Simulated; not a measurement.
# Sn2Ti2Co2Hg, PBE0: a self-consistent calculation at fixed positions

Program: an electronic-structure code (development build), plane waves with its own PAW datasets. The cell is a crystal's, with a point defect. It was generated, and needn't be a real material.

## Input

Lengths are in Å, energies in eV and positions fractional. Keys for the starting density, mixing and convergence are left out.

```yaml
crystal:
  lattice:
    - [-3.291171, 0.020081, 3.275475]
    - [3.286151, -0.001311, 3.270454]
    - [-0.021392, 6.506651, 0.01877]
  atoms:
    - { symbol: Sn, position: [0.987077, 0.006716, 0.483553] }
    - { symbol: Sn, position: [0.494978, 0.496465, 0.997839] }
    - { symbol: Ti, position: [0.015843, 0.499274, 0.250492] }
    - { symbol: Ti, position: [0.524786, 0.998529, 0.746623] }
    - { symbol: Co, position: [0.005889, 0.995248, 0.011924] }
    - { symbol: Co, position: [0.488171, 0.507046, 0.500698] }
    - { symbol: Hg, position: [0.977779, 0.45261, 0.720027] }
kpoints:
  mp_grid: { grid: [2, 2, 2], shift: [0, 0, 0] }
magnetization:
  spin_polarized: false
scf:
  occupations: { method: fermi_dirac }
hamiltonian:
  pseudopotentials: { kind: paw }
  xc: pbe0
basis:
  ecutwfc: 420
```

## Result

The hybrid ran on the mesh above. Its free energy and density were then corrected to a 4×4×3 mesh, by adding the change that a PBE run showed between the two meshes.

- Free energy: -41111.0792 eV per cell, -5873.0113 eV per atom (its zero depends on the PAW datasets)
- Valence electrons: 106
- k-points at the start of the run: 8
- Spin: not polarised

Electrons near each atom are the smooth valence density's integral over a sphere (radii in Å: Sn 1.40, Ti 1.40, Co 1.39, Hg 1.40). The spheres may overlap, only waves up to 11 Å⁻¹ are summed, and the values aren't ionic charges.

| Atom | Electrons |
|---|---|
| Sn 1 | 12.37 |
| Sn 2 | 12.26 |
| Ti 3 | 10.73 |
| Ti 4 | 10.68 |
| Co 5 | 16.32 |
| Co 6 | 16.42 |
| Hg 7 | 18.76 |

Long-wave Fourier components of the smooth valence density, as its integral over the cell times exp(-iG·r), in electrons:

| h k l | d, Å | Re | Im |
|---|---|---|---|
| 0 0 1 | 6.506 | -3.58 | 15.3 |
| 1 0 0 | 4.643 | 16.0 | 1.65 |
| 0 1 0 | 4.636 | -15.4 | -4.29 |
| 1 0 1 | 3.795 | 1.94 | -5.69 |
| 0 1 -1 | 3.777 | 7.07 | -0.06 |
| 0 1 1 | 3.775 | 15.3 | 1.63 |
| 1 0 -1 | 3.764 | 10.3 | 3.72 |
| 1 -1 0 | 3.289 | 15.3 | 6.09 |
| 1 1 0 | 3.273 | 16.5 | -2.65 |
| 0 0 2 | 3.253 | 15.7 | -5.28 |
| 1 -1 1 | 2.943 | 0.25 | -17.0 |
| 1 1 1 | 2.931 | 6.99 | -11.8 |
| 1 -1 -1 | 2.927 | 4.85 | 9.67 |
| 1 1 -1 | 2.917 | -2.48 | 12.9 |

This state isn't known to be the ground state.
